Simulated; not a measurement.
# O6Pb2TeMg, r2SCAN: a self-consistent calculation at fixed positions

Program: an electronic-structure code (development build), plane waves with its own PAW datasets. The cell matches entry 1008899 of the Crystallography Open Database, at 0.986 times its volume per atom.

## Input

Lengths are in Å, energies in eV and positions fractional. Keys for the starting density, mixing and convergence are left out.

```yaml
crystal:
  lattice:
    - [0.0, 3.973331, 3.973331]
    - [3.973331, 0.0, 3.973331]
    - [3.973331, 3.973331, 0.0]
  atoms:
    - { symbol: O, position: [0.7393, 0.2607, 0.2607] }
    - { symbol: O, position: [0.2607, 0.7393, 0.2607] }
    - { symbol: O, position: [0.2607, 0.7393, 0.7393] }
    - { symbol: O, position: [0.7393, 0.2607, 0.7393] }
    - { symbol: O, position: [0.2607, 0.2607, 0.7393] }
    - { symbol: O, position: [0.7393, 0.7393, 0.2607] }
    - { symbol: Pb, position: [0.25, 0.25, 0.25] }
    - { symbol: Pb, position: [0.75, 0.75, 0.75] }
    - { symbol: Te, position: [0.5, 0.5, 0.5] }
    - { symbol: Mg, position: [0.0, 0.0, 0.0] }
kpoints:
  mp_grid: { grid: [4, 4, 4], shift: [0.0, 0.0, 0.0] }
magnetization:
  spin_polarized: false
scf:
  occupations: { method: fermi_dirac }
  lower_state_search: "off"
hamiltonian:
  pseudopotentials: { kind: paw }
  xc: r2scan
basis:
  ecutwfc: 500
```

## Result

- Free energy: -36174.9403 eV per cell, -3617.4940 eV per atom (its zero depends on the PAW datasets)
- Energy extrapolated to zero smearing: -36174.9403 eV per cell
- Valence electrons: 90
- k-points at the start of the run: 8
- Spin: not polarised

Electrons near each atom are the smooth valence density's integral over a sphere (radii in Å: O 0.95, Pb 1.40, Te 1.40, Mg 1.40). The spheres may overlap, only waves up to 11 Å⁻¹ are summed, and the values aren't ionic charges.

| Atom | Electrons |
|---|---|
| O 1 | 5.80 |
| O 2 | 5.80 |
| O 3 | 5.80 |
| O 4 | 5.80 |
| O 5 | 5.80 |
| O 6 | 5.80 |
| Pb 7 | 11.76 |
| Pb 8 | 11.76 |
| Te 9 | 15.60 |
| Mg 10 | 9.59 |

Long-wave Fourier components of the smooth valence density, as its integral over the cell times exp(-iG·r), in electrons:

| h k l | d, Å | Re | Im |
|---|---|---|---|
| 1 1 1 | 4.588 | -5.90 | 0.00 |
| 0 1 0 | 4.588 | -5.90 | 0.00 |
| 1 0 0 | 4.588 | -5.90 | 0.00 |
| 0 0 1 | 4.588 | -5.90 | 0.00 |
| 0 1 1 | 3.973 | 10.7 | 0.00 |
| 1 0 1 | 3.973 | 10.7 | 0.00 |
| 1 1 0 | 3.973 | 10.7 | 0.00 |
| 1 1 2 | 2.810 | 20.8 | 0.00 |
| 1 2 1 | 2.810 | 20.8 | 0.00 |
| 1 -1 0 | 2.810 | 20.8 | 0.00 |
| 2 1 1 | 2.810 | 20.8 | 0.00 |
| 0 1 -1 | 2.810 | 20.8 | 0.00 |
| 1 0 -1 | 2.810 | 20.8 | 0.00 |
| 0 1 2 | 2.396 | -0.56 | 0.00 |

This state isn't known to be the ground state.
